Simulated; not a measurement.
# COBr3Li7, BLYP: a self-consistent calculation at fixed positions

Program: an electronic-structure code (development build), plane waves with its own PAW datasets. The cell is a crystal's, with a point defect. It was generated, and needn't be a real material.

## Input

Lengths are in Å, energies in eV and positions fractional. Keys for the starting density, mixing and convergence are left out.

```yaml
crystal:
  lattice:
    - [-0.010226, 4.060061, 0.023193]
    - [4.0231, -0.010226, -0.010477]
    - [2.034493, 1.96281, -10.907066]
  atoms:
    - { symbol: C, position: [0.09722, 0.111524, 0.814902] }
    - { symbol: O, position: [0.880235, 0.920319, 0.171901] }
    - { symbol: Br, position: [0.295095, 0.305937, 0.368268] }
    - { symbol: Br, position: [0.706149, 0.664181, 0.625975] }
    - { symbol: Li, position: [0.581918, 0.140596, 0.797179] }
    - { symbol: Li, position: [0.11819, 0.559848, 0.832909] }
    - { symbol: Li, position: [0.447543, 0.937923, 0.177584] }
    - { symbol: Li, position: [0.9296, 0.429317, 0.192321] }
    - { symbol: Li, position: [0.983269, 0.013143, 0.988341] }
    - { symbol: Br, position: [0.493002, 0.491891, 0.999359] }
    - { symbol: Li, position: [0.198466, 0.22136, 0.62233] }
    - { symbol: Li, position: [0.808612, 0.848044, 0.374159] }
kpoints:
  mp_grid: { grid: [5, 5, 2], shift: [0.0, 0.5, 0.5] }
magnetization:
  spin_polarized: false
scf:
  occupations: { method: gaussian, width: 0.1206 }
  lower_state_search: "off"
hamiltonian:
  pseudopotentials: { kind: paw }
  xc: blyp
basis:
  ecutwfc: 420
```

## Result

- Free energy: -10649.0326 eV per cell, -887.4194 eV per atom (its zero depends on the PAW datasets)
- Energy extrapolated to zero smearing: -10648.9976 eV per cell
- Valence electrons: 52
- k-points at the start of the run: 25
- Spin: not polarised

Electrons near each atom are the smooth valence density's integral over a sphere (radii in Å: C 1.06, O 0.95, Br 1.40, Li 1.40). The spheres may overlap, only waves up to 11 Å⁻¹ are summed, and the values aren't ionic charges.

| Atom | Electrons |
|---|---|
| C 1 | 3.59 |
| O 2 | 5.66 |
| Br 3 | 6.15 |
| Br 4 | 6.13 |
| Li 5 | 3.18 |
| Li 6 | 3.28 |
| Li 7 | 3.41 |
| Li 8 | 3.02 |
| Li 9 | 3.28 |
| Br 10 | 6.14 |
| Li 11 | 2.75 |
| Li 12 | 2.59 |

Long-wave Fourier components of the smooth valence density, as its integral over the cell times exp(-iG·r), in electrons:

| h k l | d, Å | Re | Im |
|---|---|---|---|
| 0 0 1 | 10.913 | 5.22 | -1.62 |
| 0 0 2 | 5.456 | -4.95 | -1.85 |
| 1 0 0 | 4.000 | 3.10 | 1.64 |
| 1 0 1 | 3.983 | 3.65 | -0.72 |
| 0 1 1 | 3.960 | 4.18 | -2.92 |
| 0 1 0 | 3.953 | 2.41 | -1.59 |
| 0 0 3 | 3.638 | -0.91 | 0.49 |
| 1 0 -1 | 3.562 | -1.04 | 1.99 |
| 0 1 2 | 3.528 | 1.32 | -0.68 |
| 1 0 2 | 3.528 | 3.41 | -1.33 |
| 0 1 -1 | 3.513 | -0.26 | 3.52 |
| 1 0 -2 | 2.990 | -10.2 | -0.47 |
| 0 1 3 | 2.966 | -9.48 | -3.02 |
| 1 0 3 | 2.956 | -8.17 | -0.08 |

This state isn't known to be the ground state.
